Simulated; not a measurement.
# PbRe2, r2SCAN with spin-orbit coupling: a self-consistent calculation at fixed positions

Program: an electronic-structure code (development build), plane waves with its own PAW datasets. The cell is a known structure type with other elements put in, at an estimated volume. It was generated, and needn't be a real material.

## Input

Lengths are in Å, energies in eV and positions fractional. Keys for the starting density, mixing and convergence are left out.

```yaml
crystal:
  lattice:
    - [0.0, 3.320018, 3.320018]
    - [3.320018, 0.0, 3.320018]
    - [3.320018, 3.320018, 0.0]
  atoms:
    - { symbol: Pb, position: [0.0, 0.0, 0.0] }
    - { symbol: Re, position: [0.25, 0.25, 0.25], spin: 2, spin_axis: [0.70711, 0.70711, 0.0] }
    - { symbol: Re, position: [0.75, 0.75, 0.75], spin: 2, spin_axis: [0.70711, 0.70711, 0.0] }
kpoints:
  mp_grid: { grid: [5, 5, 5], shift: [0.0, 0.0, 0.0] }
magnetization:
  noncollinear: true
  spin_orbit: true
scf:
  occupations: { method: fermi_dirac }
hamiltonian:
  pseudopotentials: { kind: paw_fr }
  xc: r2scan
basis:
  ecutwfc: 500
```

## Result

- Free energy: -33593.5354 eV per cell, -11197.8451 eV per atom (its zero depends on the PAW datasets)
- Energy extrapolated to zero smearing: -33593.5037 eV per cell
- Valence electrons: 44
- k-points at the start of the run: 27
- Spin: spinor wavefunctions
- Total spin moment of the cell: about (3.0, 3.0, 0.0) μB

Electrons near each atom are the smooth valence density's integral over a sphere (radii in Å: Pb 1.40, Re 1.40). The spheres may overlap, only waves up to 11 Å⁻¹ are summed, and the values aren't ionic charges. The spin moments are the program's own, under a smooth weight round each atom that overlaps its neighbours', so an atom can show some of a neighbour's spin and they needn't add up to the total.

| Atom | Electrons | Spin moment (x, y, z), μB |
|---|---|---|
| Pb 1 | 12.33 | 0.01, 0.01, 0.00 |
| Re 2 | 13.21 | 1.06, 1.06, 0.00 |
| Re 3 | 13.21 | 1.06, 1.06, 0.00 |

Long-wave Fourier components of the smooth valence density, as its integral over the cell times exp(-iG·r), in electrons:

| h k l | d, Å | Re | Im |
|---|---|---|---|
| 0 1 0 | 3.834 | 9.26 | 0.00 |
| 1 0 0 | 3.834 | 9.26 | 0.00 |
| 1 1 1 | 3.834 | 9.26 | 0.00 |
| 0 0 1 | 3.834 | 9.26 | 0.00 |
| 0 1 1 | 3.320 | -9.76 | 0.00 |
| 1 0 1 | 3.320 | -9.76 | 0.00 |
| 1 1 0 | 3.320 | -9.76 | 0.00 |
| 0 1 -1 | 2.348 | 17.5 | 0.00 |
| 1 0 -1 | 2.348 | 17.5 | 0.00 |
| 1 1 2 | 2.348 | 17.5 | 0.00 |
| 1 2 1 | 2.348 | 17.5 | 0.00 |
| 1 -1 0 | 2.348 | 17.5 | 0.00 |
| 2 1 1 | 2.348 | 17.5 | 0.00 |
| 1 2 2 | 2.002 | 4.17 | 0.00 |

This state isn't known to be the ground state.
